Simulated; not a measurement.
# B2O6Li2Cd2, a composed functional: a self-consistent calculation at fixed positions

Program: an electronic-structure code (development build), plane waves with its own PAW datasets. The cell is disordered. It was generated, and needn't be a real material.

## Input

Lengths are in Å, energies in eV and positions fractional. Keys for the starting density, mixing and convergence are left out.

```yaml
crystal:
  lattice:
    - [5.600532, -0.130011, 0.423202]
    - [-0.34869, 4.818863, 0.455759]
    - [1.242587, -1.238617, 4.875942]
  atoms:
    - { symbol: B, position: [0.542122, 0.80336, 0.934968] }
    - { symbol: B, position: [0.16722, 0.534258, 0.019015] }
    - { symbol: O, position: [0.635214, 0.479743, 0.04501] }
    - { symbol: O, position: [0.252478, 0.219885, 0.707813] }
    - { symbol: O, position: [0.500233, 0.402036, 0.473958] }
    - { symbol: O, position: [0.136674, 0.812927, 0.707979] }
    - { symbol: Li, position: [0.855003, 0.115123, 0.72107] }
    - { symbol: Li, position: [0.86791, 0.575964, 0.514198] }
    - { symbol: Cd, position: [0.036776, 0.0648, 0.148084] }
    - { symbol: Cd, position: [0.536001, 0.891495, 0.42029] }
    - { symbol: O, position: [0.435691, 0.19378, 0.174625] }
    - { symbol: O, position: [0.274366, 0.511633, 0.3341] }
kpoints:
  mp_grid: { grid: [4, 4, 4], shift: [0.0, 0.0, 0.5] }
magnetization:
  spin_polarized: false
scf:
  occupations: { method: gaussian, width: 0.0888 }
  lower_state_search: "off"
hamiltonian:
  pseudopotentials: { kind: paw }
  xc: { exchange: { b88: 0.27, rpw86: 0.73 }, correlation: lda }
basis:
  ecutwfc: 420
```

## Result

- Free energy: -20893.3447 eV per cell, -1741.1121 eV per atom (its zero depends on the PAW datasets)
- Energy extrapolated to zero smearing: -20893.3329 eV per cell
- Valence electrons: 88
- k-points at the start of the run: 32
- Spin: not polarised

Electrons near each atom are the smooth valence density's integral over a sphere (radii in Å: B 1.15, O 0.95, Li 1.40, Cd 1.40). The spheres may overlap, only waves up to 11 Å⁻¹ are summed, and the values aren't ionic charges.

| Atom | Electrons |
|---|---|
| B 1 | 2.31 |
| B 2 | 2.23 |
| O 3 | 5.46 |
| O 4 | 5.45 |
| O 5 | 5.45 |
| O 6 | 5.50 |
| Li 7 | 2.82 |
| Li 8 | 2.81 |
| Cd 9 | 18.79 |
| Cd 10 | 18.82 |
| O 11 | 5.49 |
| O 12 | 5.50 |

Long-wave Fourier components of the smooth valence density, as its integral over the cell times exp(-iG·r), in electrons:

| h k l | d, Å | Re | Im |
|---|---|---|---|
| 1 0 0 | 5.327 | -9.27 | -10.7 |
| 0 0 1 | 4.864 | -6.57 | -19.7 |
| 0 1 0 | 4.782 | 16.8 | -2.55 |
| 1 0 1 | 4.309 | 20.1 | 4.62 |
| 0 1 -1 | 3.691 | 3.92 | -3.30 |
| 1 -1 0 | 3.627 | 13.4 | 5.18 |
| 1 1 0 | 3.494 | 2.40 | -7.03 |
| 1 -1 1 | 3.491 | 22.9 | -15.7 |
| 0 1 1 | 3.185 | -3.23 | -17.2 |
| 1 0 -1 | 3.144 | 16.7 | -5.06 |
| 1 1 1 | 2.973 | 11.6 | -6.23 |
| 1 1 -1 | 2.720 | 17.7 | -3.58 |
| 2 0 1 | 2.712 | -5.15 | -22.2 |
| 2 0 0 | 2.664 | 19.7 | -12.9 |

This state isn't known to be the ground state.
